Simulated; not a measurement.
# SbScNi2, r2SCAN: a self-consistent calculation at fixed positions

Program: an electronic-structure code (development build), plane waves with its own PAW datasets. The cell is a known structure type with other elements put in, then strained and with its atoms displaced. It was generated, and needn't be a real material.

## Input

Lengths are in Å, energies in eV and positions fractional. Keys for the starting density, mixing and convergence are left out.

```yaml
crystal:
  lattice:
    - [-0.060309, 3.314511, 3.316041]
    - [3.05652, 0.087315, 3.168417]
    - [3.102422, 3.212788, 0.041413]
  atoms:
    - { symbol: Sb, position: [0.00938, 0.086167, 0.986641] }
    - { symbol: Sc, position: [0.442959, 0.571416, 0.503455] }
    - { symbol: Ni, position: [0.340872, 0.301502, 0.159226] }
    - { symbol: Ni, position: [0.750815, 0.799648, 0.807794] }
kpoints:
  mp_grid: { grid: [5, 5, 5], shift: [0.0, 0.0, 0.0] }
magnetization:
  spin_polarized: false
scf:
  occupations: { method: tetrahedron }
  lower_state_search: "off"
hamiltonian:
  pseudopotentials: { kind: paw }
  xc: r2scan
basis:
  ecutwfc: 500
```

## Result

- Free energy: -20331.8694 eV per cell, -5082.9674 eV per atom (its zero depends on the PAW datasets)
- Valence electrons: 62
- k-points at the start of the run: 63
- Spin: not polarised

Electrons near each atom are the smooth valence density's integral over a sphere (radii in Å: Sb 1.40, Sc 1.40, Ni 1.38). The spheres may overlap, only waves up to 11 Å⁻¹ are summed, and the values aren't ionic charges.

| Atom | Electrons |
|---|---|
| Sb 1 | 13.28 |
| Sc 2 | 9.76 |
| Ni 3 | 17.77 |
| Ni 4 | 17.75 |

Long-wave Fourier components of the smooth valence density, as the integral over the cell of the density times exp(-iG·r), in electrons:

| h k l | d, Å | Re | Im |
|---|---|---|---|
| 1 0 0 | 3.791 | -4.64 | -0.90 |
| 1 1 1 | 3.696 | -3.03 | -1.77 |
| 0 0 1 | 3.639 | 16.2 | 2.42 |
| 0 1 0 | 3.568 | 2.00 | -2.01 |
| 1 1 0 | 3.216 | -7.83 | 9.58 |
| 1 0 1 | 3.216 | -11.6 | 7.62 |
| 0 1 1 | 3.108 | -10.4 | -1.74 |
| 2 1 1 | 2.344 | 27.3 | -19.4 |
| 1 0 -1 | 2.273 | 26.7 | -5.70 |
| 1 -1 0 | 2.238 | 31.2 | 7.09 |
| 1 1 2 | 2.232 | 27.4 | -10.5 |
| 0 1 -1 | 2.210 | 27.9 | -14.0 |
| 1 2 1 | 2.199 | 22.3 | -24.4 |
| 2 1 0 | 1.984 | 7.75 | -13.5 |

This state isn't known to be the ground state. Spin polarisation was switched off, and a magnetic state may lie much lower.
